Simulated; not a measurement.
# BiCSe2, r2SCAN: a self-consistent calculation at fixed positions

Program: an electronic-structure code (development build), plane waves with its own PAW datasets. The cell is a known structure type with other elements put in, then strained and with its atoms displaced. It was generated, and needn't be a real material.

## Input

Lengths are in Å, energies in eV and positions fractional. Keys for the starting density, mixing and convergence are left out.

```yaml
crystal:
  lattice:
    - [3.882355, -0.048307, 0.059003]
    - [-1.983013, 3.319503, 0.00218]
    - [-1.848911, 1.188454, 7.248763]
  atoms:
    - { symbol: Bi, position: [0.493725, 0.500607, 0.495785] }
    - { symbol: C, position: [0.981315, 0.987064, 0.008484] }
    - { symbol: Se, position: [0.241231, 0.766064, 0.715804] }
    - { symbol: Se, position: [0.752006, 0.224915, 0.281581] }
kpoints:
  mp_grid: { grid: [6, 6, 3], shift: [0.5, 0.5, 0.5] }
magnetization:
  spin_polarized: false
scf:
  occupations: { method: fermi_dirac }
  lower_state_search: "off"
hamiltonian:
  pseudopotentials: { kind: paw }
  xc: r2scan
basis:
  ecutwfc: 500
```

## Result

- Free energy: -23611.9945 eV per cell, -5902.9986 eV per atom (its zero depends on the PAW datasets)
- Energy extrapolated to zero smearing: -23611.9489 eV per cell
- Valence electrons: 51
- k-points at the start of the run: 54
- Spin: not polarised

Electrons near each atom are the smooth valence density's integral over a sphere (radii in Å: Bi 1.40, C 1.06, Se 1.40). The spheres may overlap, only waves up to 11 Å⁻¹ are summed, and the values aren't ionic charges.

| Atom | Electrons |
|---|---|
| Bi 1 | 12.91 |
| C 2 | 2.85 |
| Se 3 | 15.02 |
| Se 4 | 15.04 |

Long-wave Fourier components of the smooth valence density, as its integral over the cell times exp(-iG·r), in electrons:

| h k l | d, Å | Re | Im |
|---|---|---|---|
| 0 0 1 | 7.264 | -15.5 | -0.57 |
| 0 0 2 | 3.632 | -10.2 | -0.14 |
| 1 -1 -1 | 3.333 | -5.34 | 0.06 |
| 1 0 0 | 3.287 | -5.52 | -0.06 |
| 0 1 0 | 3.248 | -3.27 | 0.30 |
| 1 -1 0 | 3.244 | -11.8 | 0.60 |
| 0 1 1 | 3.170 | -11.9 | -0.57 |
| 1 0 -1 | 3.134 | -11.6 | 0.19 |
| 1 0 1 | 2.872 | 29.9 | 1.22 |
| 1 -1 -2 | 2.852 | 29.7 | -0.28 |
| 0 1 -1 | 2.795 | 28.7 | 0.42 |
| 1 -1 1 | 2.693 | 2.23 | -0.51 |
| 0 1 2 | 2.653 | 0.58 | -0.13 |
| 1 0 -2 | 2.591 | 2.33 | 0.49 |

This state isn't known to be the ground state.
